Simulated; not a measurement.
# TmCl2, r2SCAN +U with spin-orbit coupling: a self-consistent calculation at fixed positions

Program: an electronic-structure code (development build), plane waves with its own PAW datasets. The cell is a known structure type with other elements put in, at an estimated volume. It was generated, and needn't be a real material.

## Input

Lengths are in Å, energies in eV and positions fractional. Keys for the starting density, mixing and convergence are left out.

```yaml
crystal:
  lattice:
    - [0.0, 3.29614886, 3.29614886]
    - [3.29614886, 0.0, 3.29614886]
    - [3.29614886, 3.29614886, 0.0]
  atoms:
    - { symbol: Tm, position: [0.0, 0.0, 0.0] }
    - { symbol: Cl, position: [0.25, 0.25, 0.25] }
    - { symbol: Cl, position: [0.75, 0.75, 0.75] }
kpoints:
  mp_grid: { grid: [5, 5, 5], shift: [0.0, 0.0, 0.0] }
magnetization:
  noncollinear: true
  spin_orbit: true
scf:
  occupations: { method: fermi_dirac, width: 0.0507 }
hamiltonian:
  pseudopotentials: { kind: paw_fr }
  xc: r2scan
  hubbard:
    projectors: all-electron-ortho-atomic
    sites: [{ species: Tm, l: f, u_eff: 6.0 }]
basis:
  ecutwfc: 500
```

## Result

- Free energy: -15071.5937 eV per cell, -5023.8646 eV per atom (its zero depends on the PAW datasets)
- Energy extrapolated to zero smearing: -15071.5584 eV per cell
- Valence electrons: 37
- k-points at the start of the run: 63 (the crystal's symmetry wasn't imposed)
- Spin: spinor wavefunctions, with every site's spin moment under 0.01 μB

Electrons near each atom are the smooth valence density's integral over a sphere (radii in Å: Tm 1.40, Cl 1.28). The spheres may overlap, only waves up to 11 Å⁻¹ are summed, and the values aren't ionic charges.

| Atom | Electrons |
|---|---|
| Tm 1 | 20.90 |
| Cl 2 | 6.31 |
| Cl 3 | 6.31 |

Eigenvalues of the Hubbard occupation matrices (spin and orbital together):

- Tm 1 4f: 0.49 0.49 1.00 1.00 1.00 1.00 1.00 1.00 1.00 1.00 1.00 1.00 1.00 1.00

Long-wave Fourier components of the smooth valence density, as the integral over the cell of the density times exp(-iG·r), in electrons:

| h k l | d, Å | Re | Im |
|---|---|---|---|
| 0 0 1 | 3.806 | 17.8 | 0.00 |
| 0 1 0 | 3.806 | 17.8 | 0.00 |
| 1 0 0 | 3.806 | 17.8 | 0.00 |
| 1 1 1 | 3.806 | 17.8 | 0.00 |
| 0 1 1 | 3.296 | 8.67 | 0.00 |
| 1 0 1 | 3.296 | 8.67 | 0.00 |
| 1 1 0 | 3.296 | 8.67 | 0.00 |
| 0 1 -1 | 2.331 | 17.9 | 0.00 |
| 1 0 -1 | 2.331 | 17.9 | 0.00 |
| 1 1 2 | 2.331 | 17.9 | 0.00 |
| 1 2 1 | 2.331 | 17.9 | 0.00 |
| 1 -1 0 | 2.331 | 17.9 | 0.00 |
| 2 1 1 | 2.331 | 17.9 | 0.00 |
| 0 1 2 | 1.988 | 11.7 | 0.00 |

A later search on this cell and these settings reached a state 663 meV per atom lower, so the state above isn't the ground state. An open f shell has many self-consistent states, and a run often ends in a higher one.
